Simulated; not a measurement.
# Cs2Br6Fe2, r2SCAN: a self-consistent calculation at fixed positions

Program: an electronic-structure code (development build), plane waves with its own PAW datasets. The cell is a known structure type with other elements put in, at an estimated volume. It was generated, and needn't be a real material.

## Input

Lengths are in Å, energies in eV and positions fractional. Keys for the starting density, mixing and convergence are left out.

```yaml
crystal:
  lattice:
    - [3.717584, 6.439045, 0.0]
    - [-3.717584, 6.439045, 0.0]
    - [0.0, 0.0, 6.197684]
  atoms:
    - { symbol: Cs, position: [0.3333, 0.3334, 0.75] }
    - { symbol: Cs, position: [0.6666, 0.6667, 0.25] }
    - { symbol: Br, position: [0.15754, 0.15754, 0.25] }
    - { symbol: Br, position: [0.84246, 0.31508, 0.75] }
    - { symbol: Br, position: [0.68492, 0.15754, 0.25] }
    - { symbol: Br, position: [0.84246, 0.84246, 0.75] }
    - { symbol: Br, position: [0.15754, 0.68492, 0.25] }
    - { symbol: Br, position: [0.31508, 0.84246, 0.75] }
    - { symbol: Fe, position: [0.0, 0.0, 0.0] }
    - { symbol: Fe, position: [0.0, 0.0, 0.5] }
kpoints:
  mp_grid: { grid: [3, 3, 3], shift: [0.0, 0.0, 0.0] }
magnetization:
  spin_polarized: false
scf:
  occupations: { method: fermi_dirac }
  lower_state_search: "off"
hamiltonian:
  pseudopotentials: { kind: paw }
  xc: r2scan
basis:
  ecutwfc: 500
```

## Result

- Free energy: -37110.8096 eV per cell, -3711.0810 eV per atom (its zero depends on the PAW datasets)
- Energy extrapolated to zero smearing: -37110.8064 eV per cell
- Valence electrons: 92
- k-points at the start of the run: 8
- Spin: not polarised

Electrons near each atom are the smooth valence density's integral over a sphere (radii in Å: Cs 1.40, Br 1.40, Fe 1.40). The spheres may overlap, only waves up to 11 Å⁻¹ are summed, and the values aren't ionic charges.

| Atom | Electrons |
|---|---|
| Cs 1 | 6.67 |
| Cs 2 | 6.67 |
| Br 3 | 6.14 |
| Br 4 | 6.14 |
| Br 5 | 6.14 |
| Br 6 | 6.14 |
| Br 7 | 6.14 |
| Br 8 | 6.14 |
| Fe 9 | 15.38 |
| Fe 10 | 15.38 |

Long-wave Fourier components of the smooth valence density, as its integral over the cell times exp(-iG·r), in electrons:

| h k l | d, Å | Re | Im |
|---|---|---|---|
| 1 1 0 | 6.439 | 30.6 | 0.00 |
| 1 0 0 | 6.439 | 30.6 | 0.00 |
| 0 1 0 | 6.439 | 30.6 | 0.00 |
| 1 1 1 | 4.465 | -1.93 | 0.00 |
| 1 1 -1 | 4.465 | 1.93 | 0.00 |
| 0 1 1 | 4.465 | 1.93 | 0.00 |
| 0 1 -1 | 4.465 | -1.93 | 0.00 |
| 1 0 1 | 4.465 | 1.93 | 0.00 |
| 1 0 -1 | 4.465 | -1.93 | 0.00 |
| 2 1 0 | 3.718 | 25.8 | 0.00 |
| 1 2 0 | 3.718 | 25.8 | 0.00 |
| 1 -1 0 | 3.718 | 25.8 | 0.01 |
| 2 2 0 | 3.220 | 10.7 | 0.00 |
| 2 0 0 | 3.220 | 10.7 | 0.00 |

This state isn't known to be the ground state.
